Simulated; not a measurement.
# Ag2CaSe2, PBE: a self-consistent calculation at fixed positions

Program: an electronic-structure code (development build), plane waves with its own PAW datasets. The cell is a known structure type with other elements put in, then strained and with its atoms displaced. It was generated, and needn't be a real material.

## Input

Lengths are in Å, energies in eV and positions fractional. Keys for the starting density, mixing and convergence are left out.

```yaml
crystal:
  lattice:
    - [2.149304, 3.636477, 0.00414]
    - [-2.067091, 3.589011, -0.051646]
    - [0.092359, -0.045409, 7.000691]
  atoms:
    - { symbol: Ag, position: [0.346063, 0.301029, 0.361456] }
    - { symbol: Ag, position: [0.640153, 0.665561, 0.652571] }
    - { symbol: Ca, position: [0.984248, 0.014541, 0.973903] }
    - { symbol: Se, position: [0.361976, 0.428718, 0.747844] }
    - { symbol: Se, position: [0.664234, 0.640094, 0.28878] }
kpoints:
  mp_grid: { grid: [5, 5, 3], shift: [0.0, 0.0, 0.0] }
magnetization:
  spin_polarized: false
scf:
  occupations: { method: fermi_dirac, width: 0.0125 }
  lower_state_search: "off"
hamiltonian:
  pseudopotentials: { kind: paw }
  xc: pbe
basis:
  ecutwfc: 420
```

## Result

- Free energy: -27936.7920 eV per cell, -5587.3584 eV per atom (its zero depends on the PAW datasets)
- Energy extrapolated to zero smearing: -27936.7920 eV per cell
- Valence electrons: 80
- k-points at the start of the run: 38
- Spin: not polarised

Electrons near each atom are the smooth valence density's integral over a sphere (radii in Å: Ag 1.40, Ca 1.40, Se 1.40). The spheres may overlap, only waves up to 11 Å⁻¹ are summed, and the values aren't ionic charges.

| Atom | Electrons |
|---|---|
| Ag 1 | 18.29 |
| Ag 2 | 18.69 |
| Ca 3 | 8.47 |
| Se 4 | 15.96 |
| Se 5 | 15.34 |

Long-wave Fourier components of the smooth valence density, as its integral over the cell times exp(-iG·r), in electrons:

| h k l | d, Å | Re | Im |
|---|---|---|---|
| 0 0 1 | 6.998 | -16.5 | 2.75 |
| 1 0 0 | 3.677 | -25.0 | 1.01 |
| 1 1 0 | 3.612 | -7.92 | -1.59 |
| 0 1 0 | 3.604 | -23.9 | 2.24 |
| 0 0 2 | 3.499 | -23.7 | 8.03 |
| 1 0 1 | 3.277 | 18.6 | -2.39 |
| 0 1 -1 | 3.244 | 19.7 | 3.58 |
| 1 0 -1 | 3.233 | 15.6 | 1.42 |
| 1 1 -1 | 3.227 | 17.7 | -7.17 |
| 1 1 1 | 3.192 | 11.2 | 12.8 |
| 0 1 1 | 3.167 | 8.62 | -5.52 |
| 1 0 2 | 2.556 | 31.5 | -1.03 |
| 0 1 -2 | 2.549 | 5.46 | -5.03 |
| 1 1 -2 | 2.530 | 21.3 | 3.75 |

This state isn't known to be the ground state.
